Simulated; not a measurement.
# In2SbSe4, PBEsol: a self-consistent calculation at fixed positions

Program: an electronic-structure code (development build), plane waves with its own PAW datasets. The cell is a known structure type with other elements put in, then strained and with its atoms displaced. It was generated, and needn't be a real material.

## Input

Lengths are in Å, energies in eV and positions fractional. Keys for the starting density, mixing and convergence are left out.

```yaml
crystal:
  lattice:
    - [-0.026953, 5.743613, -0.018118]
    - [5.710909, -0.026953, -0.019516]
    - [2.861324, 2.87629, -5.707925]
  atoms:
    - { symbol: In, position: [0.789111, 0.308032, 0.456829] }
    - { symbol: In, position: [0.463182, 0.49321, 0.014205] }
    - { symbol: Sb, position: [0.198801, 0.699227, 0.513526] }
    - { symbol: Se, position: [0.120184, 0.634287, 0.217802] }
    - { symbol: Se, position: [0.379439, 0.395131, 0.746636] }
    - { symbol: Se, position: [0.693596, 0.078154, 0.241085] }
    - { symbol: Se, position: [0.929183, 0.833827, 0.752197] }
kpoints:
  mp_grid: { grid: [4, 4, 3], shift: [0.5, 0.5, 0.0] }
magnetization:
  spin_polarized: false
scf:
  occupations: { method: fermi_dirac, width: 0.0369 }
  lower_state_search: "off"
hamiltonian:
  pseudopotentials: { kind: paw }
  xc: pbesol
basis:
  ecutwfc: 420
```

## Result

- Free energy: -39151.7556 eV per cell, -5593.1079 eV per atom (its zero depends on the PAW datasets)
- Energy extrapolated to zero smearing: -39151.7495 eV per cell
- Valence electrons: 105
- k-points at the start of the run: 24
- Spin: not polarised

Electrons near each atom are the smooth valence density's integral over a sphere (radii in Å: In 1.40, Sb 1.40, Se 1.40). The spheres may overlap, only waves up to 11 Å⁻¹ are summed, and the values aren't ionic charges.

| Atom | Electrons |
|---|---|
| In 1 | 11.80 |
| In 2 | 11.72 |
| Sb 3 | 13.56 |
| Se 4 | 15.63 |
| Se 5 | 15.25 |
| Se 6 | 14.92 |
| Se 7 | 15.28 |

Long-wave Fourier components of the smooth valence density, as its integral over the cell times exp(-iG·r), in electrons:

| h k l | d, Å | Re | Im |
|---|---|---|---|
| 0 0 1 | 5.689 | -8.56 | -2.48 |
| 1 0 1 | 5.140 | -3.41 | -3.63 |
| 0 1 1 | 5.118 | -7.37 | -6.12 |
| 1 0 0 | 5.114 | 3.94 | -3.75 |
| 0 1 0 | 5.090 | -18.7 | 8.48 |
| 1 -1 0 | 4.069 | -10.0 | 2.02 |
| 1 1 1 | 4.030 | -8.74 | 3.17 |
| 1 -1 -1 | 3.310 | 10.4 | -39.3 |
| 1 -1 1 | 3.309 | 34.3 | 44.2 |
| 1 1 2 | 3.303 | 26.1 | -40.7 |
| 1 1 0 | 3.274 | 26.5 | 48.8 |
| 1 0 2 | 3.174 | -16.7 | -4.71 |
| 0 1 2 | 3.169 | -5.27 | -0.41 |
| 1 0 -1 | 3.156 | -18.9 | 0.58 |

This state isn't known to be the ground state.
